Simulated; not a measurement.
# LaFe2O6, PBE +U: a self-consistent calculation at fixed positions

Program: an electronic-structure code (development build), plane waves with its own PAW datasets. The cell is a crystal's, with a point defect. It was generated, and needn't be a real material.

## Input

Lengths are in Å, energies in eV and positions fractional. Keys for the starting density, mixing and convergence are left out.

```yaml
crystal:
  lattice:
    - [2.801434, 1.611821, 4.5383]
    - [-2.84671, 1.599917, 4.570479]
    - [-0.032947, -3.249715, 4.567919]
  atoms:
    - { symbol: La, position: [0.232693, 0.22163, 0.29551] }
    - { symbol: Fe, position: [0.042342, 0.980886, 1.7e-05] }
    - { symbol: Fe, position: [0.505017, 0.500633, 0.477605] }
    - { symbol: O, position: [0.245127, 0.223885, 0.740098] }
    - { symbol: O, position: [0.741506, 0.280643, 0.217474] }
    - { symbol: O, position: [0.147938, 0.701469, 0.344586] }
    - { symbol: O, position: [0.622594, 0.824036, 0.277226] }
    - { symbol: O, position: [0.237454, 0.678759, 0.812498] }
    - { symbol: O, position: [0.806978, 0.234863, 0.672821] }
kpoints:
  mp_grid: { grid: [4, 4, 4], shift: [0.5, 0.0, 0.0] }
magnetization:
  spin_polarized: true
scf:
  occupations: { method: fermi_dirac, width: 0.0156 }
hamiltonian:
  pseudopotentials: { kind: paw }
  xc: pbe
  hubbard:
    projectors: all-electron-ortho-atomic
    sites:
      - { species: Fe, l: d, u_eff: 3.33 }
      - { species: O, l: p, u_eff: 4.73 }
basis:
  ecutwfc: 420
```

## Result

- Free energy: -18598.3873 eV per cell, -2066.4875 eV per atom (its zero depends on the PAW datasets)
- Energy extrapolated to zero smearing: -18598.3873 eV per cell
- Valence electrons: 79
- k-points at the start of the run: 32
- Spin: collinear
- Total spin moment of the cell: about 1.0 μB

Electrons near each atom are the smooth valence density's integral over a sphere (radii in Å: La 1.40, Fe 1.40, O 0.95). The spheres may overlap, only waves up to 11 Å⁻¹ are summed, and the values aren't ionic charges. The spin moments are the program's own, from other spheres that don't overlap.

| Atom | Electrons | Spin moment, μB |
|---|---|---|
| La 1 | 8.20 | -0.01 |
| Fe 2 | 15.91 | 3.61 |
| Fe 3 | 15.96 | -3.73 |
| O 4 | 5.75 | 0.22 |
| O 5 | 5.50 | 0.74 |
| O 6 | 5.68 | 0.08 |
| O 7 | 5.75 | -0.16 |
| O 8 | 5.49 | -0.76 |
| O 9 | 5.52 | 0.75 |

Long-wave Fourier components of the smooth valence density, as its integral over the cell times exp(-iG·r), in electrons:

| h k l | d, Å | Re | Im |
|---|---|---|---|
| 0 1 0 | 4.601 | 0.04 | -5.82 |
| 1 0 0 | 4.587 | 1.79 | -10.8 |
| 0 0 1 | 4.584 | -5.49 | -8.38 |
| 1 1 1 | 4.559 | 0.82 | 3.42 |
| 0 1 1 | 4.002 | 27.8 | 2.83 |
| 1 0 1 | 3.955 | 27.8 | 1.50 |
| 1 1 0 | 3.949 | 26.6 | -1.90 |
| 1 -1 0 | 2.824 | 14.0 | -0.07 |
| 1 0 -1 | 2.813 | 13.7 | -7.14 |
| 1 2 1 | 2.808 | 16.6 | 3.15 |
| 0 1 -1 | 2.803 | 16.0 | 1.73 |
| 1 1 2 | 2.803 | 17.4 | -0.33 |
| 2 1 1 | 2.786 | 19.1 | -9.65 |
| 0 2 1 | 2.413 | 9.29 | 3.14 |

This state isn't known to be the ground state.
